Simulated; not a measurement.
# Rh4Lu2, PBE: a self-consistent calculation at fixed positions

Program: an electronic-structure code (development build), plane waves with its own PAW datasets. The cell is a known structure type with other elements put in, at an estimated volume. It was generated, and needn't be a real material.

## Input

Lengths are in Å, energies in eV and positions fractional. Keys for the starting density, mixing and convergence are left out.

```yaml
crystal:
  lattice:
    - [0.0, 3.703491, 3.703491]
    - [3.703491, 0.0, 3.703491]
    - [3.703491, 3.703491, 0.0]
  atoms:
    - { symbol: Rh, position: [0.625, 0.625, 0.625] }
    - { symbol: Rh, position: [0.125, 0.625, 0.625] }
    - { symbol: Rh, position: [0.625, 0.625, 0.125] }
    - { symbol: Rh, position: [0.625, 0.125, 0.625] }
    - { symbol: Lu, position: [0.0, 0.0, 0.0] }
    - { symbol: Lu, position: [0.25, 0.25, 0.25] }
kpoints:
  mp_grid: { grid: [4, 4, 4], shift: [0.0, 0.0, 0.0] }
magnetization:
  spin_polarized: false
scf:
  occupations: { method: fermi_dirac, width: 0.0413 }
  lower_state_search: "off"
hamiltonian:
  pseudopotentials: { kind: paw }
  xc: pbe
basis:
  ecutwfc: 420
```

## Result

- Free energy: -55080.6270 eV per cell, -9180.1045 eV per atom (its zero depends on the PAW datasets)
- Energy extrapolated to zero smearing: -55080.6135 eV per cell
- Valence electrons: 118
- k-points at the start of the run: 8
- Spin: not polarised

Electrons near each atom are the smooth valence density's integral over a sphere (radii in Å: Rh 1.40, Lu 1.40). The spheres may overlap, only waves up to 11 Å⁻¹ are summed, and the values aren't ionic charges.

| Atom | Electrons |
|---|---|
| Rh 1 | 16.47 |
| Rh 2 | 16.47 |
| Rh 3 | 16.47 |
| Rh 4 | 16.47 |
| Lu 5 | 22.96 |
| Lu 6 | 22.96 |

Long-wave Fourier components of the smooth valence density, as the integral over the cell of the density times exp(-iG·r), in electrons:

| h k l | d, Å | Re | Im |
|---|---|---|---|
| 1 1 1 | 4.276 | 1.32 | 1.32 |
| 0 0 1 | 4.276 | 1.32 | -1.32 |
| 0 1 0 | 4.276 | 1.32 | -1.32 |
| 1 0 0 | 4.276 | 1.32 | -1.32 |
| 0 1 -1 | 2.619 | 31.4 | 0.00 |
| 1 0 -1 | 2.619 | 31.4 | 0.00 |
| 1 1 2 | 2.619 | 31.4 | 0.00 |
| 1 2 1 | 2.619 | 31.4 | 0.00 |
| 1 -1 0 | 2.619 | 31.4 | 0.00 |
| 2 1 1 | 2.619 | 31.4 | 0.00 |
| 0 1 2 | 2.233 | 25.0 | 25.0 |
| 0 2 1 | 2.233 | 25.0 | 25.0 |
| 1 0 2 | 2.233 | 25.0 | 25.0 |
| 1 2 2 | 2.233 | 25.0 | -25.0 |

This state isn't known to be the ground state.
